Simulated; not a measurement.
# O4N4H4Hg4, a composed functional: a self-consistent calculation at fixed positions

Program: an electronic-structure code (development build), plane waves with its own PAW datasets. The cell is a known structure type with other elements put in, at an estimated volume. It was generated, and needn't be a real material.

## Input

Lengths are in Å, energies in eV and positions fractional. Keys for the starting density, mixing and convergence are left out.

```yaml
crystal:
  lattice:
    - [4.868392, 0.0, 0.0]
    - [0.0, 5.807149, 0.0]
    - [0.0, 0.0, 6.726288]
  atoms:
    - { symbol: O, position: [0.5348, 0.0965, 0.1222] }
    - { symbol: O, position: [0.9652, 0.9035, 0.6222] }
    - { symbol: O, position: [0.0348, 0.4035, 0.8778] }
    - { symbol: O, position: [0.4652, 0.5965, 0.3778] }
    - { symbol: "N", position: [0.4099, 0.1076, 0.6233] }
    - { symbol: "N", position: [0.0901, 0.8924, 0.1233] }
    - { symbol: "N", position: [0.9099, 0.3924, 0.3767] }
    - { symbol: "N", position: [0.5901, 0.6076, 0.8767] }
    - { symbol: H, position: [0.3565, 0.0076, 0.1305] }
    - { symbol: H, position: [0.1435, 0.9924, 0.6305] }
    - { symbol: H, position: [0.8565, 0.4924, 0.8695] }
    - { symbol: H, position: [0.6435, 0.5076, 0.3695] }
    - { symbol: Hg, position: [0.2459, 0.5066, 0.6159] }
    - { symbol: Hg, position: [0.2541, 0.4934, 0.1159] }
    - { symbol: Hg, position: [0.7459, 0.9934, 0.3841] }
    - { symbol: Hg, position: [0.7541, 0.0066, 0.8841] }
kpoints:
  mp_grid: { grid: [4, 3, 3], shift: [0.5, 0.0, 0.0] }
magnetization:
  spin_polarized: false
scf:
  occupations: { method: fermi_dirac }
  lower_state_search: "off"
hamiltonian:
  pseudopotentials: { kind: paw }
  xc:
    exchange: { pbe: { weight: 1.0, kappa: 1.183, mu: 0.1764 } }
    correlation: lyp
basis:
  ecutwfc: 420
```

## Result

- Free energy: -58767.0656 eV per cell, -3672.9416 eV per atom (its zero depends on the PAW datasets)
- Energy extrapolated to zero smearing: -58766.8826 eV per cell
- Valence electrons: 128
- k-points at the start of the run: 8
- Spin: not polarised

Electrons near each atom are the smooth valence density's integral over a sphere (radii in Å: O 0.95, N 1.02, H 0.66, Hg 1.40). The spheres may overlap, only waves up to 11 Å⁻¹ are summed, and the values aren't ionic charges.

| Atom | Electrons |
|---|---|
| O 1 | 5.81 |
| O 2 | 5.81 |
| O 3 | 5.81 |
| O 4 | 5.81 |
| N 5 | 4.45 |
| N 6 | 4.45 |
| N 7 | 4.45 |
| N 8 | 4.45 |
| H 9 | 1.02 |
| H 10 | 1.02 |
| H 11 | 1.02 |
| H 12 | 1.02 |
| Hg 13 | 18.67 |
| Hg 14 | 18.67 |
| Hg 15 | 18.67 |
| Hg 16 | 18.67 |

Long-wave Fourier components of the smooth valence density, as its integral over the cell times exp(-iG·r), in electrons:

| h k l | d, Å | Re | Im |
|---|---|---|---|
| 0 1 1 | 4.396 | 0.00 | -3.10 |
| 0 1 -1 | 4.396 | 0.00 | -3.10 |
| 1 0 1 | 3.944 | 0.00 | 6.40 |
| 1 0 -1 | 3.944 | 0.00 | -6.40 |
| 1 1 0 | 3.731 | 0.00 | 52.6 |
| 1 -1 0 | 3.731 | 0.00 | 52.6 |
| 0 0 2 | 3.363 | 6.93 | 0.00 |
| 1 1 1 | 3.263 | -3.93 | -3.36 |
| 1 1 -1 | 3.263 | -3.93 | 3.36 |
| 1 -1 1 | 3.263 | -3.93 | 3.36 |
| 1 -1 -1 | 3.263 | -3.93 | -3.36 |
| 0 1 2 | 2.910 | 0.00 | 21.7 |
| 0 1 -2 | 2.910 | 0.00 | -21.7 |
| 0 2 0 | 2.904 | 59.0 | 0.00 |

This state isn't known to be the ground state.
